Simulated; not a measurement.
# Fe2Cl4, a composed functional +U: a self-consistent calculation at fixed positions

Program: an electronic-structure code (development build), plane waves with its own PAW datasets. The cell is strained, with displaced atoms. It was generated, and needn't be a real material.

## Input

Lengths are in Å, energies in eV and positions fractional. Keys for the starting density, mixing and convergence are left out.

```yaml
crystal:
  lattice:
    - [5.275596, 3.047963, 0.000208]
    - [-1.756402, 3.044273, 0.001992]
    - [1.757094, 1.018867, 5.675497]
  atoms:
    - { symbol: Fe, position: [0.009682, 0.998398, 0.005601] }
    - { symbol: Fe, position: [0.50338, 0.49673, 0.001089] }
    - { symbol: Cl, position: [0.406202, 0.991116, 0.753866] }
    - { symbol: Cl, position: [0.915934, 0.491862, 0.756883] }
    - { symbol: Cl, position: [0.084099, 0.506528, 0.238546] }
    - { symbol: Cl, position: [0.585604, 0.001934, 0.229882] }
kpoints:
  mp_grid: { grid: [3, 5, 3], shift: [0.0, 0.0, 0.5] }
magnetization:
  spin_polarized: false
scf:
  occupations: { method: fermi_dirac }
  lower_state_search: "off"
hamiltonian:
  pseudopotentials: { kind: paw }
  xc: { exchange: slater, correlation: lda }
  hubbard:
    projectors: all-electron-ortho-atomic
    sites: [{ species: Fe, l: d, u_eff: 2.93 }]
basis:
  ecutwfc: 420
```

## Result

- Free energy: -13014.8477 eV per cell, -2169.1413 eV per atom (its zero depends on the PAW datasets)
- Energy extrapolated to zero smearing: -13014.8476 eV per cell
- Valence electrons: 60
- k-points at the start of the run: 23
- Spin: not polarised

Electrons near each atom are the smooth valence density's integral over a sphere (radii in Å: Fe 1.40, Cl 1.28). The spheres may overlap, only waves up to 11 Å⁻¹ are summed, and the values aren't ionic charges.

| Atom | Electrons |
|---|---|
| Fe 1 | 15.46 |
| Fe 2 | 15.42 |
| Cl 3 | 6.18 |
| Cl 4 | 6.17 |
| Cl 5 | 6.20 |
| Cl 6 | 6.20 |

Eigenvalues of the Hubbard occupation matrices (for one spin):

- Fe 1 3d: 0.20 0.21 0.99 0.99 0.99
- Fe 2 3d: 0.20 0.21 0.99 0.99 0.99

Long-wave Fourier components of the smooth valence density, as the integral over the cell of the density times exp(-iG·r), in electrons:

| h k l | d, Å | Re | Im |
|---|---|---|---|
| 1 0 0 | 5.736 | 0.20 | -0.82 |
| 0 0 1 | 5.675 | 30.1 | -0.52 |
| 1 0 1 | 4.955 | 0.10 | -0.61 |
| 1 0 -1 | 3.489 | -0.35 | -0.09 |
| 2 0 1 | 2.999 | 10.8 | -3.07 |
| 1 1 0 | 2.997 | 11.3 | -0.89 |
| 1 -1 0 | 2.997 | 10.7 | -1.28 |
| 0 1 1 | 2.990 | 0.21 | -0.42 |
| 0 1 -1 | 2.986 | 0.04 | 0.19 |
| 1 0 2 | 2.973 | -0.14 | -0.47 |
| 2 0 0 | 2.868 | 28.0 | -1.68 |
| 1 1 1 | 2.868 | 28.5 | -0.67 |
| 1 -1 1 | 2.865 | 27.5 | -1.54 |
| 0 0 2 | 2.838 | 9.54 | -1.77 |

This state isn't known to be the ground state. Spin polarisation was switched off, and a magnetic state may lie much lower.
